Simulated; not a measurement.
# DyV2O8K3, BLYP +U: a self-consistent calculation at fixed positions

Program: an electronic-structure code (development build), plane waves with its own PAW datasets. The cell matches entry 4331325 of the Crystallography Open Database, at 1.011 times its volume per atom.

## Input

Lengths are in Å, energies in eV and positions fractional. Keys for the starting density, mixing and convergence are left out.

```yaml
crystal:
  lattice:
    - [5.92259879, 0.0, 0.0]
    - [-2.9612994, 5.1291255, 0.0]
    - [0.0, 0.0, 7.63175868]
  atoms:
    - { symbol: Dy, position: [0.0, 0.0, 0.5], spin: 7.0 }
    - { symbol: V, position: [0.6667, 0.3333, 0.748], spin: -0.36 }
    - { symbol: V, position: [0.3333, 0.6667, 0.252], spin: -0.36 }
    - { symbol: O, position: [0.6667, 0.3333, 0.96] }
    - { symbol: O, position: [0.3333, 0.6667, 0.04] }
    - { symbol: O, position: [0.349, 0.1744, 0.676] }
    - { symbol: O, position: [0.8256, 0.1746, 0.676] }
    - { symbol: O, position: [0.8254, 0.651, 0.676] }
    - { symbol: O, position: [0.1744, 0.349, 0.324] }
    - { symbol: O, position: [0.1746, 0.8256, 0.324] }
    - { symbol: O, position: [0.651, 0.8254, 0.324] }
    - { symbol: K, position: [0.6667, 0.3333, 0.2931] }
    - { symbol: K, position: [0.3333, 0.6667, 0.7069] }
    - { symbol: K, position: [0.0, 0.0, 0.0] }
kpoints:
  mp_grid: { grid: [4, 4, 3], shift: [0.0, 0.0, 0.0] }
magnetization:
  spin_polarized: true
scf:
  occupations: { method: tetrahedron }
  lower_state_search: "off"
hamiltonian:
  pseudopotentials: { kind: paw }
  xc: blyp
  hubbard:
    projectors: all-electron-ortho-atomic
    sites: [{ species: V, l: d, u_eff: 4.6 }]
basis:
  ecutwfc: 420
```

## Result

- Free energy: -25657.9817 eV per cell, -1832.7130 eV per atom (its zero depends on the PAW datasets)
- Valence electrons: 121
- Spin: collinear
- Total spin moment of the cell: about 5.0 μB

Electrons near each atom are the smooth valence density's integral over a sphere (radii in Å: Dy 1.40, V 1.40, O 0.95, K 1.40). The spheres may overlap, only waves up to 11 Å⁻¹ are summed, and the values aren't ionic charges. The spin moments are the program's own, from other spheres that don't overlap.

| Atom | Electrons | Spin moment, μB |
|---|---|---|
| Dy 1 | 17.95 | 4.84 |
| V 2 | 15.08 | 0.00 |
| V 3 | 15.08 | 0.00 |
| O 4 | 5.76 | 0.00 |
| O 5 | 5.76 | 0.00 |
| O 6 | 5.76 | 0.01 |
| O 7 | 5.76 | 0.01 |
| O 8 | 5.76 | 0.01 |
| O 9 | 5.76 | 0.01 |
| O 10 | 5.76 | 0.01 |
| O 11 | 5.76 | 0.01 |
| K 12 | 7.86 | 0.00 |
| K 13 | 7.86 | 0.00 |
| K 14 | 7.79 | 0.00 |

Long-wave Fourier components of the smooth valence density, as its integral over the cell times exp(-iG·r), in electrons:

| h k l | d, Å | Re | Im |
|---|---|---|---|
| 0 0 1 | 7.632 | -19.1 | 0.00 |
| 1 0 0 | 5.129 | 3.88 | 0.00 |
| 0 1 0 | 5.129 | 3.88 | 0.00 |
| 1 -1 0 | 5.129 | 3.86 | 0.00 |
| 1 0 1 | 4.257 | -31.6 | 0.00 |
| 1 0 -1 | 4.257 | 4.13 | 0.00 |
| 0 1 1 | 4.257 | 4.13 | 0.00 |
| 0 1 -1 | 4.257 | -31.6 | 0.00 |
| 1 -1 1 | 4.257 | 4.13 | 0.00 |
| 1 -1 -1 | 4.257 | -31.6 | 0.00 |
| 0 0 2 | 3.816 | -18.0 | 0.00 |
| 1 0 2 | 3.062 | 23.7 | 0.00 |
| 1 0 -2 | 3.062 | 25.6 | 0.00 |
| 0 1 2 | 3.062 | 25.6 | 0.00 |

This state isn't known to be the ground state. An open f shell has many self-consistent states, and a run often ends in a higher one.
